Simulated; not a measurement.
# Bi4Li4F16, a composed functional: a self-consistent calculation at fixed positions

Program: an electronic-structure code (development build), plane waves with its own PAW datasets. The cell is strained, with displaced atoms. It was generated, and needn't be a real material.

## Input

Lengths are in Å, energies in eV and positions fractional. Keys for the starting density, mixing and convergence are left out.

```yaml
crystal:
  lattice:
    - [-2.713125, 2.599601, 5.664467]
    - [5.510314, 0.075307, 0.004101]
    - [2.863738, 8.507908, -5.926023]
  atoms:
    - { symbol: Bi, position: [0.959591, 0.977497, 0.005913] }
    - { symbol: Bi, position: [0.513723, 0.99311, 0.482544] }
    - { symbol: Bi, position: [0.14063, 0.277732, 0.629001] }
    - { symbol: Bi, position: [0.644207, 0.243592, 0.117734] }
    - { symbol: Li, position: [0.205135, 0.529819, 0.227533] }
    - { symbol: Li, position: [0.776925, 0.524065, 0.770949] }
    - { symbol: Li, position: [0.382003, 0.712867, 0.880008] }
    - { symbol: Li, position: [0.867422, 0.764757, 0.374143] }
    - { symbol: F, position: [0.342779, 0.384371, 0.994868] }
    - { symbol: F, position: [0.793281, 0.388918, 0.486432] }
    - { symbol: F, position: [0.512123, 0.248388, 0.674821] }
    - { symbol: F, position: [0.008117, 0.327032, 0.142917] }
    - { symbol: F, position: [0.168496, 0.919269, 0.837783] }
    - { symbol: F, position: [0.688938, 0.986224, 0.337315] }
    - { symbol: F, position: [0.221321, 0.579536, 0.423567] }
    - { symbol: F, position: [0.737322, 0.573973, 0.90985] }
    - { symbol: F, position: [0.28908, 0.900667, 0.123722] }
    - { symbol: F, position: [0.788729, 0.821998, 0.650972] }
    - { symbol: F, position: [0.117461, 0.003576, 0.468399] }
    - { symbol: F, position: [0.63727, 0.939555, 0.989377] }
    - { symbol: F, position: [0.447357, 0.326789, 0.264873] }
    - { symbol: F, position: [0.941599, 0.295754, 0.789249] }
    - { symbol: F, position: [0.346201, 0.632995, 0.707346] }
    - { symbol: F, position: [0.861245, 0.701996, 0.185334] }
kpoints:
  mp_grid: { grid: [3, 4, 2], shift: [0.0, 0.5, 0.5] }
magnetization:
  spin_polarized: false
scf:
  occupations: { method: cold, width: 0.03 }
  lower_state_search: "off"
hamiltonian:
  pseudopotentials: { kind: paw }
  xc:
    exchange: { pbe: { weight: 1.0, kappa: 1.128, mu: 0.1426 } }
    correlation: { pbe: { weight: 1.0, beta: 0.0687 } }
basis:
  ecutwfc: 420
```

## Result

- Free energy: -62701.1878 eV per cell, -2612.5495 eV per atom (its zero depends on the PAW datasets)
- Energy extrapolated to zero smearing: -62701.1878 eV per cell
- Valence electrons: 184
- k-points at the start of the run: 12
- Spin: not polarised

Electrons near each atom are the smooth valence density's integral over a sphere (radii in Å: Bi 1.40, Li 1.40, F 0.96). The spheres may overlap, only waves up to 11 Å⁻¹ are summed, and the values aren't ionic charges.

| Atom | Electrons |
|---|---|
| Bi 1 | 12.54 |
| Bi 2 | 12.37 |
| Bi 3 | 12.39 |
| Bi 4 | 12.40 |
| Li 5 | 4.02 |
| Li 6 | 4.37 |
| Li 7 | 3.36 |
| Li 8 | 3.14 |
| F 9 | 6.67 |
| F 10 | 6.67 |
| F 11 | 6.63 |
| F 12 | 6.73 |
| F 13 | 6.64 |
| F 14 | 6.71 |
| F 15 | 6.66 |
| F 16 | 6.69 |
| F 17 | 6.69 |
| F 18 | 6.66 |
| F 19 | 6.66 |
| F 20 | 6.74 |
| F 21 | 6.63 |
| F 22 | 6.67 |
| F 23 | 6.69 |
| F 24 | 6.70 |

Long-wave Fourier components of the smooth valence density, as the integral over the cell of the density times exp(-iG·r), in electrons:

| h k l | d, Å | Re | Im |
|---|---|---|---|
| 0 0 1 | 10.178 | 5.40 | -0.30 |
| 1 0 0 | 6.154 | 1.43 | 6.17 |
| 1 0 -1 | 5.727 | -1.81 | 3.42 |
| 0 0 2 | 5.089 | 14.8 | -16.6 |
| 0 1 0 | 4.969 | 13.2 | -15.0 |
| 1 -1 -1 | 4.960 | 20.0 | -20.9 |
| 1 0 1 | 4.901 | 14.6 | 16.5 |
| 0 1 1 | 4.855 | -1.19 | -2.86 |
| 1 -1 0 | 4.752 | 0.10 | 1.89 |
| 1 0 -2 | 4.308 | 1.07 | 4.87 |
| 1 -1 -2 | 4.214 | 0.06 | 4.79 |
| 0 1 -1 | 4.157 | 1.76 | 8.05 |
| 0 1 2 | 3.963 | 1.87 | 4.57 |
| 1 -1 1 | 3.857 | 3.75 | 4.74 |

This state isn't known to be the ground state.
